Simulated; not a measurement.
# LiSb2Ni2, PBE: a self-consistent calculation at fixed positions

Program: an electronic-structure code (development build), plane waves with its own PAW datasets. The cell is a known structure type with other elements put in, then strained and with its atoms displaced. It was generated, and needn't be a real material.

## Input

Lengths are in Å, energies in eV and positions fractional. Keys for the starting density, mixing and convergence are left out.

```yaml
crystal:
  lattice:
    - [0.00305, 4.159523, -0.047]
    - [4.17366, 0.00305, -0.035466]
    - [2.131708, 2.138738, -5.088617]
  atoms:
    - { symbol: Li, position: [0.008869, 0.989816, 0.011627] }
    - { symbol: Sb, position: [0.387176, 0.381799, 0.256712] }
    - { symbol: Sb, position: [0.603477, 0.604591, 0.798697] }
    - { symbol: Ni, position: [0.726216, 0.240089, 0.53007] }
    - { symbol: Ni, position: [0.299337, 0.740697, 0.486006] }
kpoints:
  mp_grid: { grid: [5, 5, 4], shift: [0.0, 0.0, 0.0] }
magnetization:
  spin_polarized: false
scf:
  occupations: { method: fermi_dirac }
  lower_state_search: "off"
hamiltonian:
  pseudopotentials: { kind: paw }
  xc: pbe
basis:
  ecutwfc: 420
```

## Result

- Free energy: -24852.1602 eV per cell, -4970.4320 eV per atom (its zero depends on the PAW datasets)
- Energy extrapolated to zero smearing: -24852.1058 eV per cell
- Valence electrons: 69
- k-points at the start of the run: 51
- Spin: not polarised

Electrons near each atom are the smooth valence density's integral over a sphere (radii in Å: Li 1.40, Sb 1.40, Ni 1.38). The spheres may overlap, only waves up to 11 Å⁻¹ are summed, and the values aren't ionic charges.

| Atom | Electrons |
|---|---|
| Li 1 | 2.49 |
| Sb 2 | 13.71 |
| Sb 3 | 13.60 |
| Ni 4 | 17.82 |
| Ni 5 | 17.85 |

Long-wave Fourier components of the smooth valence density, as its integral over the cell times exp(-iG·r), in electrons:

| h k l | d, Å | Re | Im |
|---|---|---|---|
| 0 0 1 | 5.046 | -26.6 | 0.89 |
| 0 1 1 | 3.880 | -9.38 | 2.08 |
| 1 0 1 | 3.876 | -10.5 | 1.60 |
| 0 1 0 | 3.833 | -14.0 | -0.55 |
| 1 0 0 | 3.815 | -21.2 | -0.04 |
| 1 1 1 | 2.947 | -7.71 | -0.01 |
| 1 -1 0 | 2.944 | -6.83 | 3.26 |
| 1 0 2 | 2.645 | 11.6 | -3.46 |
| 0 1 2 | 2.641 | 3.30 | -2.57 |
| 0 1 -1 | 2.597 | 6.26 | 1.62 |
| 1 0 -1 | 2.587 | 18.6 | 1.38 |
| 1 1 2 | 2.577 | 27.6 | -3.55 |
| 1 -1 1 | 2.547 | 27.7 | -5.37 |
| 1 -1 -1 | 2.538 | 27.1 | -1.81 |

This state isn't known to be the ground state.
